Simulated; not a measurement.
# YbCa7F16, r2SCAN: a self-consistent calculation at fixed positions

Program: an electronic-structure code (development build), plane waves with its own PAW datasets. The cell is a crystal's, with a point defect. It was generated, and needn't be a real material.

## Input

Lengths are in Å, energies in eV and positions fractional. Keys for the starting density, mixing and convergence are left out.

```yaml
crystal:
  lattice:
    - [0.0, 5.45527724, 5.45527724]
    - [5.45527724, 0.0, 5.45527724]
    - [5.45527724, 5.45527724, 0.0]
  atoms:
    - { symbol: Yb, position: [0.0, 0.0, 0.0], spin: 1.0 }
    - { symbol: Ca, position: [0.0, 0.0, 0.5] }
    - { symbol: Ca, position: [0.0, 0.5, 0.0] }
    - { symbol: Ca, position: [0.0, 0.5, 0.5] }
    - { symbol: Ca, position: [0.5, 0.0, 0.0] }
    - { symbol: Ca, position: [0.5, 0.0, 0.5] }
    - { symbol: Ca, position: [0.5, 0.5, 0.0] }
    - { symbol: Ca, position: [0.5, 0.5, 0.5] }
    - { symbol: F, position: [0.130523533, 0.130523533, 0.130523533] }
    - { symbol: F, position: [0.130523533, 0.130523533, 0.6084294] }
    - { symbol: F, position: [0.130523533, 0.6084294, 0.130523533] }
    - { symbol: F, position: [0.125, 0.625, 0.625] }
    - { symbol: F, position: [0.6084294, 0.130523533, 0.130523533] }
    - { symbol: F, position: [0.625, 0.125, 0.625] }
    - { symbol: F, position: [0.625, 0.625, 0.125] }
    - { symbol: F, position: [0.625, 0.625, 0.625] }
    - { symbol: F, position: [0.375, 0.375, 0.375] }
    - { symbol: F, position: [0.375, 0.375, 0.875] }
    - { symbol: F, position: [0.375, 0.875, 0.375] }
    - { symbol: F, position: [0.3915706, 0.869476467, 0.869476467] }
    - { symbol: F, position: [0.875, 0.375, 0.375] }
    - { symbol: F, position: [0.869476467, 0.3915706, 0.869476467] }
    - { symbol: F, position: [0.869476467, 0.869476467, 0.3915706] }
    - { symbol: F, position: [0.869476467, 0.869476467, 0.869476467] }
kpoints:
  mp_grid: { grid: [3, 3, 3], shift: [0.0, 0.0, 0.0] }
magnetization:
  spin_polarized: true
scf:
  occupations: { method: fermi_dirac, width: 0.0735 }
hamiltonian:
  pseudopotentials: { kind: paw }
  xc: r2scan
basis:
  ecutwfc: 500
total_charge: 1
```

## Result

- Free energy: -39575.3141 eV per cell, -1648.9714 eV per atom (its zero depends on the PAW datasets)
- Energy extrapolated to zero smearing: -39575.3028 eV per cell
- Valence electrons: 205
- k-points at the start of the run: 4
- Spin: collinear

Electrons near each atom are the smooth valence density's integral over a sphere (radii in Å: Yb 1.40, Ca 1.40, F 0.96). The spheres may overlap, only waves up to 11 Å⁻¹ are summed, and the values aren't ionic charges. The spin moments are the program's own, from other spheres that don't overlap.

| Atom | Electrons | Spin moment, μB |
|---|---|---|
| Yb 1 | 21.53 | 0.89 |
| Ca 2 | 8.50 | 0.00 |
| Ca 3 | 8.50 | 0.00 |
| Ca 4 | 8.50 | 0.00 |
| Ca 5 | 8.50 | 0.00 |
| Ca 6 | 8.50 | 0.00 |
| Ca 7 | 8.50 | 0.00 |
| Ca 8 | 8.48 | 0.00 |
| F 9 | 6.75 | 0.01 |
| F 10 | 6.75 | 0.01 |
| F 11 | 6.75 | 0.01 |
| F 12 | 6.76 | 0.00 |
| F 13 | 6.75 | 0.01 |
| F 14 | 6.76 | 0.00 |
| F 15 | 6.76 | 0.00 |
| F 16 | 6.76 | 0.00 |
| F 17 | 6.76 | 0.00 |
| F 18 | 6.76 | 0.00 |
| F 19 | 6.76 | 0.00 |
| F 20 | 6.75 | 0.01 |
| F 21 | 6.76 | 0.00 |
| F 22 | 6.75 | 0.01 |
| F 23 | 6.75 | 0.01 |
| F 24 | 6.75 | 0.01 |

Long-wave Fourier components of the smooth valence density, as its integral over the cell times exp(-iG·r), in electrons:

| h k l | d, Å | Re | Im |
|---|---|---|---|
| 0 0 1 | 6.299 | 10.7 | 0.00 |
| 0 1 0 | 6.299 | 10.7 | 0.00 |
| 1 0 0 | 6.299 | 10.7 | 0.00 |
| 1 1 1 | 6.299 | 10.7 | 0.00 |
| 0 1 1 | 5.455 | 8.86 | 0.00 |
| 1 0 1 | 5.455 | 8.86 | 0.00 |
| 1 1 0 | 5.455 | 8.86 | 0.00 |
| 0 1 -1 | 3.857 | 11.8 | 0.00 |
| 1 0 -1 | 3.857 | 11.8 | 0.00 |
| 1 1 2 | 3.857 | 11.8 | 0.00 |
| 1 2 1 | 3.857 | 11.8 | 0.00 |
| 1 -1 0 | 3.857 | 11.8 | 0.00 |
| 2 1 1 | 3.857 | 11.8 | 0.00 |
| 0 1 2 | 3.290 | 10.7 | 0.00 |

This state isn't known to be the ground state.
